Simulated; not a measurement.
# DyO6C3H3, a composed functional: a self-consistent calculation at fixed positions

Program: an electronic-structure code (development build), plane waves with its own PAW datasets. The cell is strained, with displaced atoms. It was generated, and needn't be a real material.

## Input

Lengths are in Å, energies in eV and positions fractional. Keys for the starting density, mixing and convergence are left out.

```yaml
crystal:
  lattice:
    - [5.071344, 3.07588, 1.143086]
    - [-5.035967, 2.883272, 1.441936]
    - [-0.149115, -5.985966, 1.353504]
  atoms:
    - { symbol: Dy, position: [0.069003, 0.076957, 0.078932] }
    - { symbol: O, position: [0.184938, 0.180034, 0.780119] }
    - { symbol: O, position: [0.784357, 0.186631, 0.184107] }
    - { symbol: O, position: [0.198022, 0.803206, 0.188519] }
    - { symbol: O, position: [0.4889, 0.483914, 0.722714] }
    - { symbol: O, position: [0.721125, 0.485141, 0.476786] }
    - { symbol: O, position: [0.495052, 0.741704, 0.481995] }
    - { symbol: C, position: [0.45105, 0.452455, 0.920829] }
    - { symbol: C, position: [0.917407, 0.448606, 0.452199] }
    - { symbol: C, position: [0.461177, 0.923256, 0.480453] }
    - { symbol: H, position: [0.714646, 0.719425, 0.229549] }
    - { symbol: H, position: [0.218895, 0.704623, 0.701832] }
    - { symbol: H, position: [0.707147, 0.225201, 0.697667] }
kpoints:
  mp_grid: { grid: [5, 5, 5], shift: [0.5, 0.5, 0.5] }
magnetization:
  spin_polarized: false
scf:
  occupations: { method: fermi_dirac }
  lower_state_search: standard
hamiltonian:
  pseudopotentials: { kind: paw }
  xc: { exchange: r2scan, correlation: pbesol }
basis:
  ecutwfc: 500
```

## Result

- Free energy: -14852.7004 eV per cell, -1142.5154 eV per atom (its zero depends on the PAW datasets)
- Energy extrapolated to zero smearing: -14852.5662 eV per cell
- Valence electrons: 71
- k-points at the start of the run: 63
- Spin: not polarised

Electrons near each atom are the smooth valence density's integral over a sphere (radii in Å: Dy 1.40, O 0.95, C 1.06, H 0.66). The spheres may overlap, only waves up to 11 Å⁻¹ are summed, and the values aren't ionic charges.

| Atom | Electrons |
|---|---|
| Dy 1 | 17.70 |
| O 2 | 6.14 |
| O 3 | 6.09 |
| O 4 | 6.04 |
| O 5 | 5.87 |
| O 6 | 5.91 |
| O 7 | 6.17 |
| C 8 | 5.44 |
| C 9 | 5.45 |
| C 10 | 5.93 |
| H 11 | 0.83 |
| H 12 | 0.90 |
| H 13 | 0.87 |

Long-wave Fourier components of the smooth valence density, as its integral over the cell times exp(-iG·r), in electrons:

| h k l | d, Å | Re | Im |
|---|---|---|---|
| 1 0 -1 | 5.226 | 15.4 | 0.63 |
| 0 1 -1 | 5.059 | 15.1 | -0.02 |
| 1 -1 0 | 5.045 | 15.3 | 0.37 |
| 0 1 0 | 3.642 | 5.17 | -6.54 |
| 0 0 1 | 3.618 | 3.48 | -6.50 |
| 1 0 0 | 3.526 | 3.65 | -5.25 |
| 1 -1 -1 | 3.040 | 14.1 | -8.84 |
| 1 1 -2 | 2.987 | -0.67 | 1.04 |
| 2 -1 -1 | 2.978 | 0.03 | 1.65 |
| 1 1 -1 | 2.938 | 15.7 | 10.3 |
| 1 -2 1 | 2.885 | -0.63 | -0.48 |
| 1 -1 1 | 2.849 | 13.7 | 9.27 |
| 1 0 -2 | 2.620 | 3.91 | 14.5 |
| 2 0 -2 | 2.613 | 20.7 | 1.16 |

This state isn't known to be the ground state.
